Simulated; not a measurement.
# Ca2In4P4, PBE with spin-orbit coupling: a self-consistent calculation at fixed positions

Program: an electronic-structure code (development build), plane waves with its own PAW datasets. The cell is strained, with displaced atoms. It was generated, and needn't be a real material.

## Input

Lengths are in Å, energies in eV and positions fractional. Keys for the starting density, mixing and convergence are left out.

```yaml
crystal:
  lattice:
    - [1.92092, 3.466595, -0.010785]
    - [-2.012496, 3.519466, 0.037344]
    - [-0.20831, 0.066368, 17.369992]
  atoms:
    - { symbol: Ca, position: [0.942639, 0.963412, 0.511787] }
    - { symbol: Ca, position: [0.040065, 0.926585, 0.997372] }
    - { symbol: In, position: [0.652292, 0.722888, 0.330548] }
    - { symbol: In, position: [0.307431, 0.359096, 0.824789] }
    - { symbol: In, position: [0.61342, 0.687336, 0.169146] }
    - { symbol: In, position: [0.337773, 0.368128, 0.683132] }
    - { symbol: P, position: [0.28907, 0.349823, 0.374119] }
    - { symbol: P, position: [0.65096, 0.628623, 0.887368] }
    - { symbol: P, position: [0.313607, 0.357491, 0.116755] }
    - { symbol: P, position: [0.675225, 0.648626, 0.59625] }
kpoints:
  mp_grid: { grid: [5, 5, 1], shift: [0.5, 0.0, 0.5] }
magnetization:
  noncollinear: true
  spin_orbit: true
scf:
  occupations: { method: fermi_dirac }
hamiltonian:
  pseudopotentials: { kind: paw_fr }
  xc: pbe
basis:
  ecutwfc: 420
```

## Result

- Free energy: -29058.9144 eV per cell, -2905.8914 eV per atom (its zero depends on the PAW datasets)
- Energy extrapolated to zero smearing: -29058.8930 eV per cell
- Valence electrons: 92
- k-points at the start of the run: 13
- Spin: spinor wavefunctions, with every site's spin moment under 0.01 μB

Electrons near each atom are the smooth valence density's integral over a sphere (radii in Å: Ca 1.40, In 1.40, P 1.39). The spheres may overlap, only waves up to 11 Å⁻¹ are summed, and the values aren't ionic charges.

| Atom | Electrons |
|---|---|
| Ca 1 | 8.53 |
| Ca 2 | 8.44 |
| In 3 | 11.80 |
| In 4 | 11.73 |
| In 5 | 11.69 |
| In 6 | 11.55 |
| P 7 | 4.78 |
| P 8 | 4.66 |
| P 9 | 4.70 |
| P 10 | 4.58 |

Long-wave Fourier components of the smooth valence density, as the integral over the cell of the density times exp(-iG·r), in electrons:

| h k l | d, Å | Re | Im |
|---|---|---|---|
| 0 0 1 | 17.366 | 0.49 | 0.77 |
| 0 0 2 | 8.683 | -7.04 | -0.07 |
| 0 0 3 | 5.789 | -0.81 | -0.51 |
| 0 0 4 | 4.341 | -10.0 | -3.18 |
| 1 1 0 | 3.492 | -8.34 | 5.67 |
| 0 0 5 | 3.473 | -1.13 | 8.71 |
| 0 1 0 | 3.465 | -10.3 | 7.39 |
| 1 1 1 | 3.428 | -18.5 | 0.20 |
| 1 1 -1 | 3.419 | 23.2 | -5.98 |
| 0 1 1 | 3.415 | 18.8 | -4.72 |
| 1 0 0 | 3.388 | -10.7 | -2.45 |
| 0 1 -1 | 3.382 | -22.1 | 5.52 |
| 1 0 -1 | 3.336 | -19.0 | -8.34 |
| 1 0 1 | 3.314 | 17.8 | -2.04 |

This state isn't known to be the ground state.
